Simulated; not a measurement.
# GeCu2S4Cd, PBEsol with spin-orbit coupling: a self-consistent calculation at fixed positions

Program: an electronic-structure code (development build), plane waves with its own PAW datasets. The cell is a known structure type with other elements put in, at an estimated volume. It was generated, and needn't be a real material.

## Input

Lengths are in Å, energies in eV and positions fractional. Keys for the starting density, mixing and convergence are left out.

```yaml
crystal:
  lattice:
    - [0.0, 5.583995, 0.0]
    - [5.583995, 0.0, 0.0]
    - [2.791998, 2.791998, -5.368774]
  atoms:
    - { symbol: Ge, position: [0.5, 0.5, 0.0] }
    - { symbol: Cu, position: [0.25, 0.75, 0.5] }
    - { symbol: Cu, position: [0.75, 0.25, 0.5] }
    - { symbol: S, position: [0.4042, 0.4042, 0.7326] }
    - { symbol: S, position: [0.5958, 0.1368, 0.2674] }
    - { symbol: S, position: [0.8632, 0.8632, 0.7326] }
    - { symbol: S, position: [0.1368, 0.5958, 0.2674] }
    - { symbol: Cd, position: [0.0, 0.0, 0.0] }
kpoints:
  mp_grid: { grid: [4, 4, 4], shift: [0.0, 0.0, 0.0] }
magnetization:
  noncollinear: true
  spin_orbit: true
scf:
  occupations: { method: fermi_dirac }
hamiltonian:
  pseudopotentials: { kind: paw_fr }
  xc: pbesol
basis:
  ecutwfc: 420
```

## Result

- Free energy: -29161.4214 eV per cell, -3645.1777 eV per atom (its zero depends on the PAW datasets)
- Energy extrapolated to zero smearing: -29161.4145 eV per cell
- Valence electrons: 96
- k-points at the start of the run: 13
- Spin: spinor wavefunctions, with every site's spin moment under 0.01 μB

Electrons near each atom are the smooth valence density's integral over a sphere (radii in Å: Ge 1.40, Cu 1.40, S 1.32, Cd 1.40). The spheres may overlap, only waves up to 11 Å⁻¹ are summed, and the values aren't ionic charges.

| Atom | Electrons |
|---|---|
| Ge 1 | 13.05 |
| Cu 2 | 18.63 |
| Cu 3 | 18.63 |
| S 4 | 5.36 |
| S 5 | 5.36 |
| S 6 | 5.36 |
| S 7 | 5.36 |
| Cd 8 | 18.69 |

Long-wave Fourier components of the smooth valence density, as the integral over the cell of the density times exp(-iG·r), in electrons:

| h k l | d, Å | Re | Im |
|---|---|---|---|
| 0 0 1 | 5.369 | -7.23 | 0.00 |
| 0 1 0 | 4.954 | 3.62 | 0.00 |
| 0 1 1 | 4.954 | 3.62 | 0.00 |
| 1 0 0 | 4.954 | 3.62 | 0.00 |
| 1 0 1 | 4.954 | 3.62 | 0.00 |
| 1 1 1 | 3.949 | -5.59 | 0.00 |
| 1 -1 0 | 3.949 | -5.59 | 0.00 |
| 1 1 0 | 3.181 | 53.6 | 11.2 |
| 1 1 2 | 3.181 | 53.6 | -11.2 |
| 1 -1 1 | 3.181 | 53.6 | 11.2 |
| 1 -1 -1 | 3.181 | 53.6 | -11.2 |
| 0 1 2 | 3.013 | 5.06 | 0.00 |
| 1 0 2 | 3.013 | 5.06 | 0.00 |
| 0 1 -1 | 3.013 | 5.06 | 0.00 |

This state isn't known to be the ground state.
